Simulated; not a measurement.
# Sb3AsS3, PBE: a self-consistent calculation at fixed positions

Program: an electronic-structure code (development build), plane waves with its own PAW datasets. The cell is a known structure type with other elements put in, at an estimated volume. It was generated, and needn't be a real material.

## Input

Lengths are in Å, energies in eV and positions fractional. Keys for the starting density, mixing and convergence are left out.

```yaml
crystal:
  lattice:
    - [5.923661, 0.0, 0.0]
    - [-1.619857, 5.697875, 0.0]
    - [-1.619857, -2.144558, 5.278891]
  atoms:
    - { symbol: Sb, position: [0.9957, 0.9957, 0.6088] }
    - { symbol: Sb, position: [0.6088, 0.9957, 0.9957] }
    - { symbol: Sb, position: [0.9957, 0.6088, 0.9957] }
    - { symbol: As, position: [0.4458, 0.4458, 0.4458] }
    - { symbol: S, position: [0.431, 0.431, 0.067] }
    - { symbol: S, position: [0.067, 0.431, 0.431] }
    - { symbol: S, position: [0.431, 0.067, 0.431] }
kpoints:
  mp_grid: { grid: [4, 4, 4], shift: [0.0, 0.0, 0.0] }
magnetization:
  spin_polarized: false
scf:
  occupations: { method: fermi_dirac, width: 0.0699 }
  lower_state_search: "off"
hamiltonian:
  pseudopotentials: { kind: paw }
  xc: pbe
basis:
  ecutwfc: 420
```

## Result

- Free energy: -27013.4092 eV per cell, -3859.0585 eV per atom (its zero depends on the PAW datasets)
- Energy extrapolated to zero smearing: -27013.3624 eV per cell
- Valence electrons: 78
- k-points at the start of the run: 13
- Spin: not polarised

Electrons near each atom are the smooth valence density's integral over a sphere (radii in Å: Sb 1.40, As 1.40, S 1.32). The spheres may overlap, only waves up to 11 Å⁻¹ are summed, and the values aren't ionic charges.

| Atom | Electrons |
|---|---|
| Sb 1 | 12.78 |
| Sb 2 | 12.78 |
| Sb 3 | 12.78 |
| As 4 | 14.38 |
| S 5 | 5.28 |
| S 6 | 5.28 |
| S 7 | 5.28 |

Long-wave Fourier components of the smooth valence density, as its integral over the cell times exp(-iG·r), in electrons:

| h k l | d, Å | Re | Im |
|---|---|---|---|
| 0 0 1 | 5.279 | -1.23 | -1.62 |
| 0 1 0 | 5.279 | -1.23 | -1.62 |
| 1 0 0 | 5.279 | -1.23 | -1.62 |
| 0 1 -1 | 4.727 | 5.04 | 0.00 |
| 1 0 -1 | 4.727 | 5.04 | 0.00 |
| 1 -1 0 | 4.727 | 5.04 | 0.00 |
| 1 -1 -1 | 3.521 | -26.1 | -2.61 |
| 1 1 -1 | 3.521 | -26.1 | 2.61 |
| 1 -1 1 | 3.521 | -26.1 | 2.61 |
| 0 1 1 | 3.182 | -1.20 | 20.3 |
| 1 1 0 | 3.182 | -1.20 | 20.3 |
| 1 0 1 | 3.182 | -1.20 | 20.3 |
| 0 1 -2 | 2.824 | -7.59 | 13.2 |
| 0 2 -1 | 2.824 | -7.59 | -13.2 |

This state isn't known to be the ground state.
